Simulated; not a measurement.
# KO2Cr, PBE0: a self-consistent calculation at fixed positions

Program: an electronic-structure code (development build), plane waves with its own PAW datasets. The cell matches entry 1534559 of the Crystallography Open Database, at 1.023 times its volume per atom.

## Input

Lengths are in Å, energies in eV and positions fractional. Keys for the starting density, mixing and convergence are left out.

```yaml
crystal:
  lattice:
    - [1.53387177, 0.88558491, 6.01011655]
    - [-1.53387177, 0.88558491, 6.01011655]
    - [0.0, -1.77116983, 6.01011655]
  atoms:
    - { symbol: K, position: [0.0, 0.0, 0.0] }
    - { symbol: O, position: [0.2241, 0.2241, 0.2241] }
    - { symbol: O, position: [0.7759, 0.7759, 0.7759] }
    - { symbol: Cr, position: [0.5, 0.5, 0.5], spin: 3.0 }
kpoints:
  mp_grid: { grid: [3, 3, 3], shift: [0, 0, 0] }
magnetization:
  spin_polarized: true
scf:
  occupations: { method: cold, width: 0.0235 }
hamiltonian:
  pseudopotentials: { kind: paw }
  xc: pbe0
basis:
  ecutwfc: 420
```

## Result

The hybrid ran on the mesh above. Its free energy and density were then corrected to a 7×7×7 mesh, by adding the change that a PBE run showed between the two meshes.

- Free energy: -6053.3744 eV per cell, -1513.3436 eV per atom (its zero depends on the PAW datasets)
- Valence electrons: 35
- k-points at the start of the run: 6
- Spin: collinear
- Total spin moment of the cell: about 3.0 μB

Electrons near each atom are the smooth valence density's integral over a sphere (radii in Å: K 1.40, O 0.95, Cr 1.40). The spheres may overlap, only waves up to 11 Å⁻¹ are summed, and the values aren't ionic charges. The spin moments are the program's own, from other spheres that don't overlap.

| Atom | Electrons | Spin moment, μB |
|---|---|---|
| K 1 | 7.96 | 0.00 |
| O 2 | 5.74 | -0.01 |
| O 3 | 5.74 | -0.01 |
| Cr 4 | 13.67 | 2.55 |

Long-wave Fourier components of the smooth valence density, as its integral over the cell times exp(-iG·r), in electrons:

| h k l | d, Å | Re | Im |
|---|---|---|---|
| 1 1 1 | 6.010 | -10.2 | 0.00 |
| 2 2 2 | 3.005 | 9.07 | 0.00 |
| 0 1 0 | 2.628 | -2.68 | 0.00 |
| 0 0 1 | 2.628 | -2.68 | 0.00 |
| 1 0 0 | 2.628 | -2.68 | 0.00 |
| 0 1 1 | 2.548 | 4.89 | 0.00 |
| 1 1 0 | 2.548 | 4.89 | 0.00 |
| 1 0 1 | 2.548 | 4.89 | 0.00 |
| 1 2 1 | 2.289 | 17.0 | 0.00 |
| 1 1 2 | 2.289 | 17.0 | 0.00 |
| 2 1 1 | 2.289 | 17.0 | 0.00 |
| 1 2 2 | 2.139 | 1.01 | 0.00 |
| 2 2 1 | 2.139 | 1.01 | 0.00 |
| 2 1 2 | 2.139 | 1.01 | 0.00 |

This state isn't known to be the ground state. A hybrid can settle in a wrong state on a partly filled d or f shell, so these values are doubtful.
